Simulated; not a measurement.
# F12Ti2N2, PBE: a self-consistent calculation at fixed positions

Program: an electronic-structure code (development build), plane waves with its own PAW datasets. The cell is a known structure type with other elements put in, at an estimated volume. It was generated, and needn't be a real material.

## Input

Lengths are in Å, energies in eV and positions fractional. Keys for the starting density, mixing and convergence are left out.

```yaml
crystal:
  lattice:
    - [2.6072723, 4.3814374, 0.0]
    - [7.35918853, -4.3814374, 0.0]
    - [-0.12147071, -2.894358, 4.6523959]
  atoms:
    - { symbol: F, position: [0.00995, 0.57025, 0.7236] }
    - { symbol: F, position: [0.50995, 0.07025, 0.7236] }
    - { symbol: F, position: [0.49005, 0.92975, 0.2764] }
    - { symbol: F, position: [0.99005, 0.42975, 0.2764] }
    - { symbol: Ti, position: [0.25, 0.25, 0.5] }
    - { symbol: Ti, position: [0.75, 0.75, 0.5] }
    - { symbol: F, position: [0.073, 0.1955, 0.7277] }
    - { symbol: F, position: [0.573, 0.6955, 0.7277] }
    - { symbol: F, position: [0.427, 0.3045, 0.2723] }
    - { symbol: F, position: [0.927, 0.8045, 0.2723] }
    - { symbol: F, position: [0.4945, 0.3687, 0.7329] }
    - { symbol: F, position: [0.9945, 0.8687, 0.7329] }
    - { symbol: F, position: [0.0055, 0.1313, 0.2671] }
    - { symbol: F, position: [0.5055, 0.6313, 0.2671] }
    - { symbol: "N", position: [0.0, 0.0, 0.0] }
    - { symbol: "N", position: [0.5, 0.5, 0.0] }
kpoints:
  mp_grid: { grid: [4, 3, 4], shift: [0.0, 0.0, 0.0] }
magnetization:
  spin_polarized: false
scf:
  occupations: { method: cold, width: 0.0838 }
hamiltonian:
  pseudopotentials: { kind: paw }
  xc: pbe
basis:
  ecutwfc: 420
```

## Result

- Free energy: -15457.4144 eV per cell, -966.0884 eV per atom (its zero depends on the PAW datasets)
- Energy extrapolated to zero smearing: -15457.4095 eV per cell
- Valence electrons: 118
- k-points at the start of the run: 26
- Spin: not polarised

Electrons near each atom are the smooth valence density's integral over a sphere (radii in Å: F 0.96, Ti 1.40, N 1.02). The spheres may overlap, only waves up to 11 Å⁻¹ are summed, and the values aren't ionic charges.

| Atom | Electrons |
|---|---|
| F 1 | 6.68 |
| F 2 | 6.68 |
| F 3 | 6.68 |
| F 4 | 6.68 |
| Ti 5 | 13.19 |
| Ti 6 | 13.19 |
| F 7 | 6.65 |
| F 8 | 6.65 |
| F 9 | 6.65 |
| F 10 | 6.65 |
| F 11 | 6.64 |
| F 12 | 6.64 |
| F 13 | 6.64 |
| F 14 | 6.64 |
| N 15 | 3.83 |
| N 16 | 3.83 |

Long-wave Fourier components of the smooth valence density, as its integral over the cell times exp(-iG·r), in electrons:

| h k l | d, Å | Re | Im |
|---|---|---|---|
| 0 0 1 | 4.652 | -20.9 | 0.00 |
| 1 -1 -1 | 4.173 | -20.0 | 0.00 |
| 1 1 0 | 4.173 | -18.5 | 0.00 |
| 0 2 0 | 4.107 | -15.3 | 0.00 |
| 1 -1 0 | 3.720 | 34.6 | 0.00 |
| 1 1 -1 | 3.720 | 31.1 | 0.00 |
| 0 2 1 | 3.632 | 32.5 | 0.00 |
| 1 -1 -2 | 2.722 | 10.0 | 0.00 |
| 1 1 1 | 2.722 | 15.3 | 0.00 |
| 0 2 -1 | 2.720 | 10.4 | 0.00 |
| 2 0 -1 | 2.549 | -5.98 | 0.00 |
| 1 -3 -1 | 2.491 | -9.79 | 0.00 |
| 1 3 0 | 2.491 | -12.3 | 0.00 |
| 1 -1 1 | 2.360 | -0.40 | 0.00 |

This state isn't known to be the ground state.
